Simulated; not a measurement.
# CsF6TiRb2, r2SCAN: a self-consistent calculation at fixed positions

Program: an electronic-structure code (development build), plane waves with its own PAW datasets. The cell is a known structure type with other elements put in, at an estimated volume. It was generated, and needn't be a real material.

## Input

Lengths are in Å, energies in eV and positions fractional. Keys for the starting density, mixing and convergence are left out.

```yaml
crystal:
  lattice:
    - [0.0, 4.58159341, 4.58159341]
    - [4.58159341, 0.0, 4.58159341]
    - [4.58159341, 4.58159341, 0.0]
  atoms:
    - { symbol: Cs, position: [0.5, 0.5, 0.5] }
    - { symbol: F, position: [0.776, 0.224, 0.224] }
    - { symbol: F, position: [0.224, 0.776, 0.224] }
    - { symbol: F, position: [0.224, 0.776, 0.776] }
    - { symbol: F, position: [0.776, 0.224, 0.776] }
    - { symbol: F, position: [0.224, 0.224, 0.776] }
    - { symbol: F, position: [0.776, 0.776, 0.224] }
    - { symbol: Ti, position: [0.0, 0.0, 0.0] }
    - { symbol: Rb, position: [0.25, 0.25, 0.25] }
    - { symbol: Rb, position: [0.75, 0.75, 0.75] }
kpoints:
  mp_grid: { grid: [4, 4, 4], shift: [0.0, 0.0, 0.0] }
magnetization:
  spin_polarized: false
scf:
  occupations: { method: fermi_dirac, width: 0.01 }
  lower_state_search: "off"
hamiltonian:
  pseudopotentials: { kind: paw }
  xc: r2scan
basis:
  ecutwfc: 500
```

## Result

- Free energy: -19618.1115 eV per cell, -1961.8112 eV per atom (its zero depends on the PAW datasets)
- Energy extrapolated to zero smearing: -19618.1042 eV per cell
- Valence electrons: 81
- k-points at the start of the run: 8
- Spin: not polarised

Electrons near each atom are the smooth valence density's integral over a sphere (radii in Å: Cs 1.40, F 0.96, Ti 1.40, Rb 1.40). The spheres may overlap, only waves up to 11 Å⁻¹ are summed, and the values aren't ionic charges.

| Atom | Electrons |
|---|---|
| Cs 1 | 6.87 |
| F 2 | 6.73 |
| F 3 | 6.73 |
| F 4 | 6.73 |
| F 5 | 6.73 |
| F 6 | 6.73 |
| F 7 | 6.73 |
| Ti 8 | 11.07 |
| Rb 9 | 7.44 |
| Rb 10 | 7.44 |

Long-wave Fourier components of the smooth valence density, as its integral over the cell times exp(-iG·r), in electrons:

| h k l | d, Å | Re | Im |
|---|---|---|---|
| 0 0 1 | 5.290 | 9.94 | 0.00 |
| 0 1 0 | 5.290 | 9.94 | 0.00 |
| 1 0 0 | 5.290 | 9.94 | 0.00 |
| 1 1 1 | 5.290 | 9.94 | 0.00 |
| 0 1 1 | 4.582 | 16.0 | 0.00 |
| 1 0 1 | 4.582 | 16.0 | 0.00 |
| 1 1 0 | 4.582 | 16.0 | 0.00 |
| 1 2 1 | 3.240 | 9.90 | 0.00 |
| 2 1 1 | 3.240 | 9.90 | 0.00 |
| 0 1 -1 | 3.240 | 9.90 | 0.00 |
| 1 0 -1 | 3.240 | 9.90 | 0.00 |
| 1 1 2 | 3.240 | 9.90 | 0.00 |
| 1 -1 0 | 3.240 | 9.90 | 0.00 |
| 0 1 2 | 2.763 | 2.66 | 0.00 |

This state isn't known to be the ground state.
